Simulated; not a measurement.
# CdAu, PBE: a self-consistent calculation at fixed positions

Program: an electronic-structure code (development build), plane waves with its own PAW datasets. The system is an isolated atom, molecule or cluster in a periodic box.

## Input

Lengths are in Å, energies in eV and positions fractional. Keys for the starting density, mixing and convergence are left out.

```yaml
crystal:
  lattice:
    - [6.558242, 0.0, 0.0]
    - [0.0, 9.520702, 0.0]
    - [0.0, 0.0, 12.688232]
  atoms:
    - { symbol: Cd, position: [0.093671, 0.713415, 0.403735] }
    - { symbol: Au, position: [0.89935, 0.769884, 0.1392] }
kpoints:
  mp_grid: { grid: [1, 1, 1], shift: [0.0, 0.0, 0.0] }
magnetization:
  spin_polarized: false
scf:
  occupations: { method: fermi_dirac }
  lower_state_search: "off"
hamiltonian:
  pseudopotentials: { kind: paw }
  xc: pbe
basis:
  ecutwfc: 420
```

## Result

- Free energy: -21400.4503 eV per cell, -10700.2252 eV per atom (its zero depends on the PAW datasets)
- Energy extrapolated to zero smearing: -21400.3809 eV per cell
- Valence electrons: 39
- k-points at the start of the run: 1
- Spin: not polarised

Electrons near each atom are the smooth valence density's integral over a sphere (radii in Å: Cd 1.40, Au 1.40). The spheres may overlap, only waves up to 11 Å⁻¹ are summed, and the values aren't ionic charges.

| Atom | Electrons |
|---|---|
| Cd 1 | 18.53 |
| Au 2 | 17.57 |

Long-wave Fourier components of the smooth valence density, as its integral over the cell times exp(-iG·r), in electrons:

| h k l | d, Å | Re | Im |
|---|---|---|---|
| 0 0 1 | 12.688 | -4.03 | -25.3 |
| 0 1 0 | 9.521 | -2.07 | 36.5 |
| 0 1 1 | 7.615 | 28.5 | -2.94 |
| 0 1 -1 | 7.615 | -18.8 | -4.37 |
| 1 0 0 | 6.558 | 28.8 | 0.06 |
| 0 0 2 | 6.344 | 3.27 | 0.10 |
| 1 0 1 | 5.826 | -1.53 | -4.32 |
| 1 0 -1 | 5.826 | -5.46 | 33.0 |
| 1 1 0 | 5.401 | -1.80 | 30.4 |
| 1 -1 0 | 5.401 | -1.52 | -23.7 |
| 0 1 2 | 5.279 | -1.72 | -2.61 |
| 0 1 -2 | 5.279 | -1.80 | 8.68 |
| 1 1 1 | 4.969 | 9.83 | -1.72 |
| 1 1 -1 | 4.969 | -29.4 | -6.73 |

This state isn't known to be the ground state.
